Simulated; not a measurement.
# Hf4CuSi4, r2SCAN: a self-consistent calculation at fixed positions

Program: an electronic-structure code (development build), plane waves with its own PAW datasets. The cell is disordered. It was generated, and needn't be a real material.

## Input

Lengths are in Å, energies in eV and positions fractional. Keys for the starting density, mixing and convergence are left out.

```yaml
crystal:
  lattice:
    - [5.251567, -0.318646, 0.885272]
    - [0.684178, 5.423069, 0.151785]
    - [-1.072837, -0.41464, 5.331796]
  atoms:
    - { symbol: Hf, position: [0.102418, 0.668914, 0.051947] }
    - { symbol: Hf, position: [0.98875, 0.19394, 0.206165] }
    - { symbol: Hf, position: [0.51166, 0.722794, 0.701615] }
    - { symbol: Hf, position: [0.510909, 0.979732, 0.190222] }
    - { symbol: Cu, position: [0.310239, 0.191188, 0.761224] }
    - { symbol: Si, position: [0.033898, 0.492097, 0.606742] }
    - { symbol: Si, position: [0.889433, 0.836014, 0.459251] }
    - { symbol: Si, position: [0.706156, 0.267312, 0.619475] }
    - { symbol: Si, position: [0.371651, 0.407296, 0.377381] }
kpoints:
  mp_grid: { grid: [4, 4, 4], shift: [0.0, 0.0, 0.0] }
magnetization:
  spin_polarized: false
scf:
  occupations: { method: fermi_dirac }
  lower_state_search: "off"
hamiltonian:
  pseudopotentials: { kind: paw }
  xc: r2scan
basis:
  ecutwfc: 500
```

## Result

- Free energy: -72116.4608 eV per cell, -8012.9401 eV per atom (its zero depends on the PAW datasets)
- Energy extrapolated to zero smearing: -72116.3631 eV per cell
- Valence electrons: 139
- k-points at the start of the run: 36
- Spin: not polarised

Electrons near each atom are the smooth valence density's integral over a sphere (radii in Å: Hf 1.40, Cu 1.40, Si 1.40). The spheres may overlap, only waves up to 11 Å⁻¹ are summed, and the values aren't ionic charges.

| Atom | Electrons |
|---|---|
| Hf 1 | 24.22 |
| Hf 2 | 24.29 |
| Hf 3 | 24.19 |
| Hf 4 | 24.21 |
| Cu 5 | 18.80 |
| Si 6 | 4.23 |
| Si 7 | 3.86 |
| Si 8 | 3.79 |
| Si 9 | 4.09 |

Long-wave Fourier components of the smooth valence density, as its integral over the cell times exp(-iG·r), in electrons:

| h k l | d, Å | Re | Im |
|---|---|---|---|
| 0 1 0 | 5.441 | 17.7 | 5.51 |
| 0 0 1 | 5.439 | 21.5 | -10.3 |
| 1 0 0 | 5.321 | -8.76 | -23.1 |
| 0 1 -1 | 3.991 | 16.6 | 26.6 |
| 1 1 0 | 3.938 | -23.3 | -15.1 |
| 1 0 -1 | 3.846 | 6.66 | 16.2 |
| 1 0 1 | 3.762 | 27.7 | -42.3 |
| 0 1 1 | 3.717 | -9.65 | -13.6 |
| 1 -1 0 | 3.683 | -15.2 | 22.5 |
| 1 1 -1 | 3.298 | -10.9 | 19.6 |
| 1 -1 1 | 3.098 | -10.1 | 22.3 |
| 1 1 1 | 3.092 | 3.01 | 10.5 |
| 1 -1 -1 | 3.004 | -31.7 | -35.1 |
| 0 2 0 | 2.721 | -30.6 | -33.3 |

This state isn't known to be the ground state.
